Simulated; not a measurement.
# S4Na2Cr2, r2SCAN: a self-consistent calculation at fixed positions

Program: an electronic-structure code (development build), plane waves with its own PAW datasets. The cell matches entry 1539842 of the Crystallography Open Database, at 1.020 times its volume per atom.

## Input

Lengths are in Å, energies in eV and positions fractional. Keys for the starting density, mixing and convergence are left out.

```yaml
crystal:
  lattice:
    - [1.766357, 3.059421, 0.0]
    - [5.299071, -3.059421, 0.0]
    - [-1.766357, 1.019807, 6.565544]
  atoms:
    - { symbol: S, position: [0.0, 0.264, 0.792] }
    - { symbol: S, position: [0.5, 0.764, 0.792] }
    - { symbol: S, position: [0.0, 0.736, 0.208] }
    - { symbol: S, position: [0.5, 0.236, 0.208] }
    - { symbol: Na, position: [0.0, 0.5, 0.5] }
    - { symbol: Na, position: [0.5, 0.0, 0.5] }
    - { symbol: Cr, position: [0.0, 0.0, 0.0] }
    - { symbol: Cr, position: [0.5, 0.5, 0.0] }
kpoints:
  mp_grid: { grid: [5, 3, 3], shift: [0.0, 0.0, 0.0] }
magnetization:
  spin_polarized: true
  magnetic_field: -155.76
scf:
  occupations: { method: fermi_dirac, width: 0.041 }
hamiltonian:
  pseudopotentials: { kind: paw }
  xc: r2scan
basis:
  ecutwfc: 500
```

## Result

- Free energy: -13376.0306 eV per cell, -1672.0038 eV per atom (its zero depends on the PAW datasets)
- Energy extrapolated to zero smearing: -13376.0306 eV per cell
- Valence electrons: 70
- k-points at the start of the run: 15
- Spin: collinear
- Total spin moment of the cell: about -6.0 μB

Electrons near each atom are the smooth valence density's integral over a sphere (radii in Å: S 1.32, Na 1.40, Cr 1.40). The spheres may overlap, only waves up to 11 Å⁻¹ are summed, and the values aren't ionic charges. The spin moments are the program's own, from other spheres that don't overlap.

| Atom | Electrons | Spin moment, μB |
|---|---|---|
| S 1 | 5.45 | 0.06 |
| S 2 | 5.45 | 0.06 |
| S 3 | 5.45 | 0.06 |
| S 4 | 5.45 | 0.06 |
| Na 5 | 8.34 | 0.00 |
| Na 6 | 8.34 | 0.00 |
| Cr 7 | 13.23 | -2.83 |
| Cr 8 | 13.23 | -2.83 |

Long-wave Fourier components of the smooth valence density, as its integral over the cell times exp(-iG·r), in electrons:

| h k l | d, Å | Re | Im |
|---|---|---|---|
| 0 0 1 | 6.566 | 14.1 | 0.00 |
| 0 0 2 | 3.283 | 22.7 | 0.00 |
| 1 -1 0 | 3.023 | 4.43 | 0.00 |
| 1 1 0 | 3.023 | 4.43 | 0.00 |
| 0 2 -1 | 3.023 | 4.43 | 0.00 |
| 1 1 -1 | 2.922 | 21.4 | 0.00 |
| 1 -1 1 | 2.922 | 21.4 | 0.00 |
| 0 2 0 | 2.922 | 21.4 | 0.00 |
| 1 -1 -1 | 2.599 | 36.8 | 0.00 |
| 1 1 1 | 2.599 | 36.8 | 0.00 |
| 0 2 -2 | 2.599 | 36.8 | 0.00 |
| 1 1 -2 | 2.416 | 1.06 | 0.00 |
| 1 -1 2 | 2.416 | 1.06 | 0.00 |
| 0 2 1 | 2.416 | 1.06 | 0.00 |

This state isn't known to be the ground state.
